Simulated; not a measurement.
# Se2C6Pb2, a composed functional: a self-consistent calculation at fixed positions

Program: an electronic-structure code (development build), plane waves with its own PAW datasets. The cell is a known structure type with other elements put in, then strained and with its atoms displaced. It was generated, and needn't be a real material.

## Input

Lengths are in Å, energies in eV and positions fractional. Keys for the starting density, mixing and convergence are left out.

```yaml
crystal:
  lattice:
    - [4.418506, 0.035678, 0.052449]
    - [0.043304, 5.348117, 0.026964]
    - [-1.744531, 0.016376, 6.208738]
  atoms:
    - { symbol: Se, position: [0.075594, 0.750072, 0.145228] }
    - { symbol: Se, position: [0.945075, 0.232327, 0.834484] }
    - { symbol: C, position: [0.681227, 0.78232, 0.116317] }
    - { symbol: C, position: [0.297407, 0.234912, 0.862596] }
    - { symbol: Pb, position: [0.639599, 0.256998, 0.316928] }
    - { symbol: Pb, position: [0.339807, 0.7461, 0.69756] }
    - { symbol: C, position: [0.186939, 0.535085, 0.333565] }
    - { symbol: C, position: [0.780756, 0.022905, 0.676185] }
    - { symbol: C, position: [0.80545, 0.497259, 0.640152] }
    - { symbol: C, position: [0.191525, 0.999171, 0.316199] }
kpoints:
  mp_grid: { grid: [4, 4, 3], shift: [0.0, 0.5, 0.0] }
magnetization:
  spin_polarized: false
scf:
  occupations: { method: gaussian, width: 0.0184 }
  lower_state_search: "off"
hamiltonian:
  pseudopotentials: { kind: paw }
  xc:
    exchange: { pbe: { weight: 1.0, kappa: 1.209, mu: 0.1148 } }
    correlation: pbesol
basis:
  ecutwfc: 420
```

## Result

- Free energy: -35773.9637 eV per cell, -3577.3964 eV per atom (its zero depends on the PAW datasets)
- Energy extrapolated to zero smearing: -35773.9632 eV per cell
- Valence electrons: 84
- k-points at the start of the run: 24
- Spin: not polarised

Electrons near each atom are the smooth valence density's integral over a sphere (radii in Å: Se 1.40, C 1.06, Pb 1.40). The spheres may overlap, only waves up to 11 Å⁻¹ are summed, and the values aren't ionic charges.

| Atom | Electrons |
|---|---|
| Se 1 | 16.70 |
| Se 2 | 17.03 |
| C 3 | 3.66 |
| C 4 | 4.15 |
| Pb 5 | 11.96 |
| Pb 6 | 11.92 |
| C 7 | 3.87 |
| C 8 | 4.04 |
| C 9 | 3.52 |
| C 10 | 3.69 |

Long-wave Fourier components of the smooth valence density, as its integral over the cell times exp(-iG·r), in electrons:

| h k l | d, Å | Re | Im |
|---|---|---|---|
| 0 0 1 | 6.229 | 5.25 | 1.36 |
| 0 1 0 | 5.347 | 1.86 | 0.23 |
| 1 0 0 | 4.267 | 13.4 | -2.28 |
| 0 1 1 | 4.077 | 10.4 | 3.65 |
| 1 0 -1 | 4.043 | 12.9 | -3.77 |
| 0 1 -1 | 4.038 | -5.67 | 0.90 |
| 1 1 0 | 3.365 | 19.4 | 0.85 |
| 1 -1 0 | 3.306 | -17.6 | 0.45 |
| 1 1 -1 | 3.242 | -26.3 | 0.12 |
| 1 -1 -1 | 3.208 | 29.3 | -0.41 |
| 1 0 1 | 3.159 | 11.6 | -0.56 |
| 0 0 2 | 3.114 | -24.1 | -0.32 |
| 1 0 -2 | 2.899 | 1.90 | 2.76 |
| 1 1 1 | 2.742 | 19.3 | 0.65 |

This state isn't known to be the ground state.
